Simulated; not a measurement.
# Fe2LuNi2, a composed functional: a self-consistent calculation at fixed positions

Program: an electronic-structure code (development build), plane waves with its own PAW datasets. The cell is a known structure type with other elements put in, then strained and with its atoms displaced. It was generated, and needn't be a real material.

## Input

Lengths are in Å, energies in eV and positions fractional. Keys for the starting density, mixing and convergence are left out.

```yaml
crystal:
  lattice:
    - [0.046515, 3.679752, 0.020557]
    - [3.673929, 0.046515, -0.092054]
    - [1.982399, 1.835849, -4.828077]
  atoms:
    - { symbol: Fe, position: [0.74803, 0.267196, 0.483777], spin: 4.0 }
    - { symbol: Fe, position: [0.260761, 0.749853, 0.485206], spin: 4.0 }
    - { symbol: Lu, position: [0.994729, 0.010503, 0.992798] }
    - { symbol: Ni, position: [0.373545, 0.366699, 0.25819], spin: 2.0 }
    - { symbol: Ni, position: [0.607919, 0.60243, 0.757855], spin: 2.0 }
kpoints:
  mp_grid: { grid: [5, 5, 4], shift: [0, 0, 0] }
magnetization:
  spin_polarized: true
scf:
  occupations: { method: fermi_dirac }
hamiltonian:
  pseudopotentials: { kind: paw }
  xc:
    exchange: hjs_pbesol
    correlation: pbesol
    exx: { coeff: 0.327, omega: 0.163 }
basis:
  ecutwfc: 420
```

## Result

- Free energy: -35201.1192 eV per cell, -7040.2238 eV per atom (its zero depends on the PAW datasets)
- Energy extrapolated to zero smearing: -35201.1011 eV per cell
- Valence electrons: 93
- k-points at the start of the run: 51
- Spin: collinear
- Total spin moment of the cell: about 6.8 μB

Electrons near each atom are the smooth valence density's integral over a sphere (radii in Å: Fe 1.40, Lu 1.40, Ni 1.38). The spheres may overlap, only waves up to 11 Å⁻¹ are summed, and the values aren't ionic charges. The spin moments are the program's own, from other spheres that don't overlap.

| Atom | Electrons | Spin moment, μB |
|---|---|---|
| Fe 1 | 16.34 | 3.12 |
| Fe 2 | 16.36 | 3.13 |
| Lu 3 | 23.00 | -0.22 |
| Ni 4 | 18.74 | 0.90 |
| Ni 5 | 18.37 | 0.81 |

Long-wave Fourier components of the smooth valence density, as its integral over the cell times exp(-iG·r), in electrons:

| h k l | d, Å | Re | Im |
|---|---|---|---|
| 0 0 1 | 4.787 | -6.41 | -1.72 |
| 0 1 1 | 3.486 | 0.22 | -1.26 |
| 1 0 0 | 3.448 | -3.97 | -0.61 |
| 1 0 1 | 3.420 | 0.07 | 1.36 |
| 0 1 0 | 3.370 | -4.21 | -3.20 |
| 1 1 1 | 2.632 | 20.1 | 2.52 |
| 1 -1 0 | 2.565 | 20.0 | 0.01 |
| 0 1 2 | 2.471 | 32.3 | 0.16 |
| 1 0 -1 | 2.425 | 31.8 | 1.51 |
| 1 0 2 | 2.396 | 31.5 | 0.89 |
| 0 0 2 | 2.394 | 9.99 | 7.54 |
| 0 1 -1 | 2.350 | 31.4 | 0.58 |
| 1 1 2 | 2.334 | 31.1 | 2.88 |
| 1 -1 -1 | 2.304 | 33.1 | -0.58 |

This state isn't known to be the ground state.
